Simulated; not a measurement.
# N2H3, PBE: a self-consistent calculation at fixed positions

Program: an electronic-structure code (development build), plane waves with its own PAW datasets. The system is an isolated atom, molecule or cluster in a periodic box.

## Input

Lengths are in Å, energies in eV and positions fractional. Keys for the starting density, mixing and convergence are left out.

```yaml
crystal:
  lattice:
    - [9.502117, 0.0, 0.0]
    - [0.0, 9.97241, 0.0]
    - [0.0, 0.0, 10.159291]
  atoms:
    - { symbol: "N", position: [0.592161938, 0.482320605, 0.500974211], spin: 1.0 }
    - { symbol: "N", position: [0.474445143, 0.411161938, 0.486473811], spin: 0.0 }
    - { symbol: H, position: [0.575322446, 0.588838062, 0.495063497], spin: 0.0 }
    - { symbol: H, position: [0.407838062, 0.441095838, 0.416356493], spin: 0.0 }
    - { symbol: H, position: [0.418032574, 0.422652172, 0.583643507], spin: 0.0 }
kpoints:
  mp_grid: { grid: [1, 1, 1], shift: [0.0, 0.0, 0.0] }
magnetization:
  spin_polarized: true
scf:
  occupations: { method: fermi_dirac }
hamiltonian:
  pseudopotentials: { kind: paw }
  xc: pbe
basis:
  ecutwfc: 420
```

## Result

- Free energy: -813.0777 eV per cell, -162.6155 eV per atom (its zero depends on the PAW datasets)
- Energy extrapolated to zero smearing: -813.0763 eV per cell
- Valence electrons: 13
- k-points at the start of the run: 1
- Spin: collinear
- Total spin moment of the cell: about 1.0 μB

Electrons near each atom are the smooth valence density's integral over a sphere (radii in Å: N 1.02, H 0.66). The spheres may overlap, only waves up to 11 Å⁻¹ are summed, and the values aren't ionic charges. The spin moments are the program's own, from other spheres that don't overlap.

| Atom | Electrons | Spin moment, μB |
|---|---|---|
| N 1 | 5.21 | 0.23 |
| N 2 | 5.56 | 0.02 |
| H 3 | 0.88 | 0.01 |
| H 4 | 1.01 | 0.00 |
| H 5 | 0.77 | 0.05 |

Long-wave Fourier components of the smooth valence density, as its integral over the cell times exp(-iG·r), in electrons:

| h k l | d, Å | Re | Im |
|---|---|---|---|
| 0 0 1 | 10.159 | -12.3 | -0.40 |
| 0 1 0 | 9.972 | -11.3 | -3.51 |
| 1 0 0 | 9.502 | -11.1 | 1.56 |
| 0 1 1 | 7.117 | 10.6 | 3.61 |
| 0 1 -1 | 7.117 | 10.9 | 2.96 |
| 1 0 1 | 6.940 | 10.4 | -1.19 |
| 1 0 -1 | 6.940 | 10.7 | -1.96 |
| 1 1 0 | 6.879 | 9.06 | 1.55 |
| 1 -1 0 | 6.879 | 10.3 | -4.78 |
| 1 1 1 | 5.696 | -8.31 | -1.62 |
| 1 1 -1 | 5.696 | -8.88 | -1.09 |
| 1 -1 1 | 5.696 | -9.72 | 4.23 |
| 1 -1 -1 | 5.696 | -9.67 | 4.95 |
| 0 0 2 | 5.080 | 10.4 | 0.71 |

This state isn't known to be the ground state.
